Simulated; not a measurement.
# F6MgPd, PBEsol with spin-orbit coupling: a self-consistent calculation at fixed positions

Program: an electronic-structure code (development build), plane waves with its own PAW datasets. The cell is strained, with displaced atoms. It was generated, and needn't be a real material.

## Input

Lengths are in Å, energies in eV and positions fractional. Keys for the starting density, mixing and convergence are left out.

```yaml
crystal:
  lattice:
    - [2.235071, 4.418532, -0.004214]
    - [-2.556657, 4.6042, 0.009044]
    - [0.095234, -3.005061, 4.669034]
  atoms:
    - { symbol: F, position: [0.242513, 0.627257, 0.814805] }
    - { symbol: F, position: [0.948335, 0.24591, 0.781932] }
    - { symbol: F, position: [0.562633, 0.937664, 0.739667] }
    - { symbol: F, position: [0.789798, 0.373087, 0.194721] }
    - { symbol: F, position: [0.077675, 0.795764, 0.223821] }
    - { symbol: F, position: [0.384895, 0.075964, 0.207224] }
    - { symbol: Mg, position: [0.528027, 0.553083, 0.537369] }
    - { symbol: Pd, position: [0.961983, 0.010582, 0.947376], spin: 1, spin_axis: [0.01715, -0.54113, 0.84076] }
kpoints:
  mp_grid: { grid: [5, 4, 4], shift: [0.0, 0.0, 0.0] }
magnetization:
  noncollinear: true
  spin_orbit: true
scf:
  occupations: { method: cold, width: 0.0244 }
hamiltonian:
  pseudopotentials: { kind: paw_fr }
  xc: pbesol
basis:
  ecutwfc: 420
```

## Result

- Free energy: -13620.5125 eV per cell, -1702.5641 eV per atom (its zero depends on the PAW datasets)
- Energy extrapolated to zero smearing: -13620.5125 eV per cell
- Valence electrons: 70
- k-points at the start of the run: 80
- Spin: spinor wavefunctions, with every site's spin moment under 0.01 μB

Electrons near each atom are the smooth valence density's integral over a sphere (radii in Å: F 0.96, Mg 1.40, Pd 1.40). The spheres may overlap, only waves up to 11 Å⁻¹ are summed, and the values aren't ionic charges.

| Atom | Electrons |
|---|---|
| F 1 | 6.84 |
| F 2 | 6.74 |
| F 3 | 6.74 |
| F 4 | 6.81 |
| F 5 | 6.65 |
| F 6 | 6.61 |
| Mg 7 | 9.12 |
| Pd 8 | 19.01 |

Long-wave Fourier components of the smooth valence density, as its integral over the cell times exp(-iG·r), in electrons:

| h k l | d, Å | Re | Im |
|---|---|---|---|
| 0 0 1 | 4.671 | 14.0 | 6.48 |
| 1 1 -1 | 4.285 | 9.38 | 0.88 |
| 0 1 0 | 4.169 | 10.8 | 0.99 |
| 1 0 0 | 3.930 | 8.11 | 1.70 |
| 1 1 0 | 3.789 | 21.1 | -5.06 |
| 0 1 -1 | 3.693 | 19.0 | -5.59 |
| 1 0 -1 | 3.544 | 21.5 | -0.36 |
| 1 1 -2 | 2.764 | 19.0 | -6.02 |
| 0 1 1 | 2.738 | 13.0 | -2.52 |
| 1 0 1 | 2.658 | 16.3 | -0.26 |
| 1 2 -1 | 2.632 | -0.94 | -2.81 |
| 2 1 -1 | 2.461 | 5.20 | -1.53 |
| 1 -1 0 | 2.391 | 0.22 | 3.49 |
| 1 1 1 | 2.380 | 4.97 | 6.86 |

This state isn't known to be the ground state.
